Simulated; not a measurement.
# La2CaTeO6, a composed functional: a self-consistent calculation at fixed positions

Program: an electronic-structure code (development build), plane waves with its own PAW datasets. The cell is a known structure type with other elements put in, at an estimated volume. It was generated, and needn't be a real material.

## Input

Lengths are in Å, energies in eV and positions fractional. Keys for the starting density, mixing and convergence are left out.

```yaml
crystal:
  lattice:
    - [0.0, 4.10093, 4.10093]
    - [4.10093, 0.0, 4.10093]
    - [4.10093, 4.10093, 0.0]
  atoms:
    - { symbol: La, position: [0.25, 0.25, 0.25] }
    - { symbol: La, position: [0.75, 0.75, 0.75] }
    - { symbol: Ca, position: [0.0, 0.0, 0.0] }
    - { symbol: Te, position: [0.5, 0.5, 0.5] }
    - { symbol: O, position: [0.731, 0.269, 0.269] }
    - { symbol: O, position: [0.269, 0.731, 0.269] }
    - { symbol: O, position: [0.269, 0.731, 0.731] }
    - { symbol: O, position: [0.731, 0.269, 0.731] }
    - { symbol: O, position: [0.269, 0.269, 0.731] }
    - { symbol: O, position: [0.731, 0.731, 0.269] }
kpoints:
  mp_grid: { grid: [4, 4, 4], shift: [0.0, 0.0, 0.0] }
magnetization:
  spin_polarized: false
scf:
  occupations: { method: fermi_dirac }
  lower_state_search: "off"
hamiltonian:
  pseudopotentials: { kind: paw }
  xc: { exchange: { slater: 0.36, b88: 0.64 }, correlation: pbe }
basis:
  ecutwfc: 420
```

## Result

- Free energy: -24444.8734 eV per cell, -2444.4873 eV per atom (its zero depends on the PAW datasets)
- Energy extrapolated to zero smearing: -24444.7565 eV per cell
- Valence electrons: 84
- k-points at the start of the run: 8
- Spin: not polarised

Electrons near each atom are the smooth valence density's integral over a sphere (radii in Å: La 1.40, Ca 1.40, Te 1.40, O 0.95). The spheres may overlap, only waves up to 11 Å⁻¹ are summed, and the values aren't ionic charges.

| Atom | Electrons |
|---|---|
| La 1 | 8.18 |
| La 2 | 8.18 |
| Ca 3 | 9.02 |
| Te 4 | 15.82 |
| O 5 | 5.74 |
| O 6 | 5.74 |
| O 7 | 5.74 |
| O 8 | 5.74 |
| O 9 | 5.74 |
| O 10 | 5.74 |

Long-wave Fourier components of the smooth valence density, as its integral over the cell times exp(-iG·r), in electrons:

| h k l | d, Å | Re | Im |
|---|---|---|---|
| 0 0 1 | 4.735 | -8.49 | 0.00 |
| 0 1 0 | 4.735 | -8.49 | 0.00 |
| 1 0 0 | 4.735 | -8.49 | 0.00 |
| 1 1 1 | 4.735 | -8.49 | 0.00 |
| 0 1 1 | 4.101 | 16.9 | 0.00 |
| 1 0 1 | 4.101 | 16.9 | 0.00 |
| 1 1 0 | 4.101 | 16.9 | 0.00 |
| 0 1 -1 | 2.900 | 13.7 | 0.00 |
| 1 0 -1 | 2.900 | 13.7 | 0.00 |
| 1 1 2 | 2.900 | 13.7 | 0.00 |
| 1 2 1 | 2.900 | 13.7 | 0.00 |
| 1 -1 0 | 2.900 | 13.7 | 0.00 |
| 2 1 1 | 2.900 | 13.7 | 0.00 |
| 0 1 2 | 2.473 | -2.10 | 0.00 |

This state isn't known to be the ground state.
